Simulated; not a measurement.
# Bi2Ge2Hg2Se8, PBE: a self-consistent calculation at fixed positions

Program: an electronic-structure code (development build), plane waves with its own PAW datasets. The cell is a known structure type with other elements put in, then strained and with its atoms displaced. It was generated, and needn't be a real material.

## Input

Lengths are in Å, energies in eV and positions fractional. Keys for the starting density, mixing and convergence are left out.

```yaml
crystal:
  lattice:
    - [-10.909335, -0.353322, 0.169378]
    - [-0.227033, -5.262082, 3.221204]
    - [0.123293, 5.248672, 3.199495]
  atoms:
    - { symbol: Bi, position: [0.999658, 0.260075, 0.241294] }
    - { symbol: Bi, position: [0.49348, 0.258515, 0.239307] }
    - { symbol: Ge, position: [0.754397, 0.537359, 0.981194] }
    - { symbol: Ge, position: [0.252014, 0.933862, 0.514913] }
    - { symbol: Hg, position: [0.758901, 0.841248, 0.52066] }
    - { symbol: Hg, position: [0.2637, 0.517988, 0.863961] }
    - { symbol: Se, position: [0.913235, 0.701177, 0.155841] }
    - { symbol: Se, position: [0.078349, 0.167352, 0.722298] }
    - { symbol: Se, position: [0.564082, 0.700117, 0.185614] }
    - { symbol: Se, position: [0.412663, 0.178117, 0.736499] }
    - { symbol: Se, position: [0.746044, 0.134734, 0.942581] }
    - { symbol: Se, position: [0.246282, 0.975043, 0.135549] }
    - { symbol: Se, position: [0.752682, 0.426985, 0.559877] }
    - { symbol: Se, position: [0.241768, 0.575542, 0.458503] }
kpoints:
  mp_grid: { grid: [2, 4, 4], shift: [0.5, 0.5, 0.5] }
magnetization:
  spin_polarized: false
scf:
  occupations: { method: fermi_dirac }
  lower_state_search: "off"
hamiltonian:
  pseudopotentials: { kind: paw }
  xc: pbe
basis:
  ecutwfc: 420
```

## Result

- Free energy: -104762.0588 eV per cell, -7483.0042 eV per atom (its zero depends on the PAW datasets)
- Energy extrapolated to zero smearing: -104761.9680 eV per cell
- Valence electrons: 226
- k-points at the start of the run: 16
- Spin: not polarised

Electrons near each atom are the smooth valence density's integral over a sphere (radii in Å: Bi 1.40, Ge 1.40, Hg 1.40, Se 1.40). The spheres may overlap, only waves up to 11 Å⁻¹ are summed, and the values aren't ionic charges.

| Atom | Electrons |
|---|---|
| Bi 1 | 12.60 |
| Bi 2 | 12.58 |
| Ge 3 | 13.51 |
| Ge 4 | 13.48 |
| Hg 5 | 18.70 |
| Hg 6 | 18.72 |
| Se 7 | 15.29 |
| Se 8 | 15.00 |
| Se 9 | 14.97 |
| Se 10 | 15.13 |
| Se 11 | 15.12 |
| Se 12 | 15.04 |
| Se 13 | 15.01 |
| Se 14 | 15.29 |

Long-wave Fourier components of the smooth valence density, as its integral over the cell times exp(-iG·r), in electrons:

| h k l | d, Å | Re | Im |
|---|---|---|---|
| 1 0 0 | 10.887 | 0.12 | -1.76 |
| 0 1 0 | 5.482 | -7.18 | -6.03 |
| 0 0 1 | 5.469 | 1.14 | -6.86 |
| 2 0 0 | 5.444 | -59.8 | 7.55 |
| 0 1 -1 | 5.247 | -36.5 | -10.6 |
| 1 1 0 | 5.021 | -7.79 | -11.3 |
| 1 0 -1 | 4.902 | -12.2 | 7.52 |
| 1 0 1 | 4.873 | 8.06 | 9.03 |
| 1 1 -1 | 4.853 | 18.0 | -0.99 |
| 1 -1 0 | 4.780 | 11.3 | -11.8 |
| 1 -1 1 | 4.610 | -14.0 | -2.38 |
| 2 1 0 | 3.986 | 7.60 | -34.3 |
| 2 1 -1 | 3.908 | -4.55 | -6.79 |
| 2 0 -1 | 3.872 | 16.9 | 35.2 |

This state isn't known to be the ground state.
